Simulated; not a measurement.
# Zn2S2C8, r2SCAN: a self-consistent calculation at fixed positions

Program: an electronic-structure code (development build), plane waves with its own PAW datasets. The cell is a known structure type with other elements put in, at an estimated volume. It was generated, and needn't be a real material.

## Input

Lengths are in Å, energies in eV and positions fractional. Keys for the starting density, mixing and convergence are left out.

```yaml
crystal:
  lattice:
    - [2.571194, 3.913934, 0.0]
    - [2.571194, -3.913934, 0.0]
    - [0.0, 0.0, -6.433919]
  atoms:
    - { symbol: Zn, position: [0.0, 0.0, 0.0] }
    - { symbol: Zn, position: [0.0, 0.0, 0.5] }
    - { symbol: S, position: [0.35104, 0.64896, 0.75] }
    - { symbol: S, position: [0.64896, 0.35104, 0.25] }
    - { symbol: C, position: [0.24966, 0.75034, 0.93736] }
    - { symbol: C, position: [0.75034, 0.24966, 0.43736] }
    - { symbol: C, position: [0.75034, 0.24966, 0.06264] }
    - { symbol: C, position: [0.24966, 0.75034, 0.56264] }
    - { symbol: C, position: [0.69639, 0.77147, 0.75] }
    - { symbol: C, position: [0.30361, 0.22853, 0.25] }
    - { symbol: C, position: [0.77147, 0.69639, 0.25] }
    - { symbol: C, position: [0.22853, 0.30361, 0.75] }
kpoints:
  mp_grid: { grid: [4, 4, 3], shift: [0.0, 0.0, 0.5] }
magnetization:
  spin_polarized: false
scf:
  occupations: { method: fermi_dirac, width: 0.0127 }
  lower_state_search: "off"
hamiltonian:
  pseudopotentials: { kind: paw }
  xc: r2scan
basis:
  ecutwfc: 500
```

## Result

- Free energy: -10436.1035 eV per cell, -869.6753 eV per atom (its zero depends on the PAW datasets)
- Energy extrapolated to zero smearing: -10436.1013 eV per cell
- Valence electrons: 68
- k-points at the start of the run: 14
- Spin: not polarised

Electrons near each atom are the smooth valence density's integral over a sphere (radii in Å: Zn 1.40, S 1.32, C 1.06). The spheres may overlap, only waves up to 11 Å⁻¹ are summed, and the values aren't ionic charges.

| Atom | Electrons |
|---|---|
| Zn 1 | 11.98 |
| Zn 2 | 11.98 |
| S 3 | 9.08 |
| S 4 | 9.08 |
| C 5 | 4.12 |
| C 6 | 4.12 |
| C 7 | 4.12 |
| C 8 | 4.12 |
| C 9 | 4.11 |
| C 10 | 4.11 |
| C 11 | 4.11 |
| C 12 | 4.11 |

Long-wave Fourier components of the smooth valence density, as its integral over the cell times exp(-iG·r), in electrons:

| h k l | d, Å | Re | Im |
|---|---|---|---|
| 0 1 0 | 4.298 | 13.8 | 0.00 |
| 1 0 0 | 4.298 | 13.8 | 0.00 |
| 1 -1 0 | 3.914 | 15.7 | 0.00 |
| 0 1 1 | 3.574 | -9.59 | 0.00 |
| 0 1 -1 | 3.574 | 9.59 | 0.00 |
| 1 0 1 | 3.574 | 9.59 | 0.00 |
| 1 0 -1 | 3.574 | -9.59 | 0.00 |
| 1 -1 1 | 3.344 | -10.3 | 0.00 |
| 1 -1 -1 | 3.344 | 10.3 | 0.00 |
| 0 0 2 | 3.217 | 8.70 | 0.00 |
| 0 1 2 | 2.575 | 18.4 | 0.00 |
| 0 1 -2 | 2.575 | 18.4 | 0.00 |
| 1 0 2 | 2.575 | 18.4 | 0.00 |
| 1 0 -2 | 2.575 | 18.4 | 0.00 |

This state isn't known to be the ground state.
